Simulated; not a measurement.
# TbPd2, a composed functional: a self-consistent calculation at fixed positions

Program: an electronic-structure code (development build), plane waves with its own PAW datasets. The cell is a known structure type with other elements put in, then strained and with its atoms displaced. It was generated, and needn't be a real material.

## Input

Lengths are in Å, energies in eV and positions fractional. Keys for the starting density, mixing and convergence are left out.

```yaml
crystal:
  lattice:
    - [0.018223, 3.506493, -0.030272]
    - [3.547576, 0.018223, 0.00594]
    - [1.775699, 1.799053, -4.279797]
  atoms:
    - { symbol: Tb, position: [0.050001, 0.022457, 0.967645] }
    - { symbol: Pd, position: [0.286486, 0.297749, 0.319044] }
    - { symbol: Pd, position: [0.675497, 0.642153, 0.680219] }
kpoints:
  mp_grid: { grid: [6, 6, 4], shift: [0.5, 0.0, 0.5] }
magnetization:
  spin_polarized: false
scf:
  occupations: { method: fermi_dirac, width: 0.0697 }
  lower_state_search: "off"
hamiltonian:
  pseudopotentials: { kind: paw }
  xc:
    exchange: { pbe: { weight: 1.0, kappa: 0.98, mu: 0.16 } }
    correlation: pbe
basis:
  ecutwfc: 420
```

## Result

- Free energy: -23726.3278 eV per cell, -7908.7759 eV per atom (its zero depends on the PAW datasets)
- Energy extrapolated to zero smearing: -23726.0633 eV per cell
- Valence electrons: 55
- k-points at the start of the run: 72
- Spin: not polarised

Electrons near each atom are the smooth valence density's integral over a sphere (radii in Å: Tb 1.40, Pd 1.40). The spheres may overlap, only waves up to 11 Å⁻¹ are summed, and the values aren't ionic charges.

| Atom | Electrons |
|---|---|
| Tb 1 | 17.16 |
| Pd 2 | 17.38 |
| Pd 3 | 17.43 |

Long-wave Fourier components of the smooth valence density, as its integral over the cell times exp(-iG·r), in electrons:

| h k l | d, Å | Re | Im |
|---|---|---|---|
| 0 0 1 | 4.267 | 2.04 | 2.89 |
| 0 1 0 | 3.280 | 0.80 | -3.96 |
| 0 1 1 | 3.272 | -2.34 | -2.07 |
| 1 0 1 | 3.263 | -5.15 | -3.50 |
| 1 0 0 | 3.224 | 3.32 | -4.80 |
| 1 1 1 | 2.507 | 27.6 | 3.28 |
| 1 -1 0 | 2.481 | 28.9 | -3.03 |
| 1 0 2 | 2.228 | 24.7 | 2.79 |
| 0 1 -1 | 2.223 | 25.0 | 0.23 |
| 0 1 2 | 2.216 | 24.7 | 5.48 |
| 1 0 -1 | 2.191 | 24.1 | -2.28 |
| 1 1 2 | 2.171 | 6.37 | -1.10 |
| 1 -1 1 | 2.159 | 3.72 | 0.58 |
| 1 1 0 | 2.152 | -2.83 | -7.06 |

This state isn't known to be the ground state.
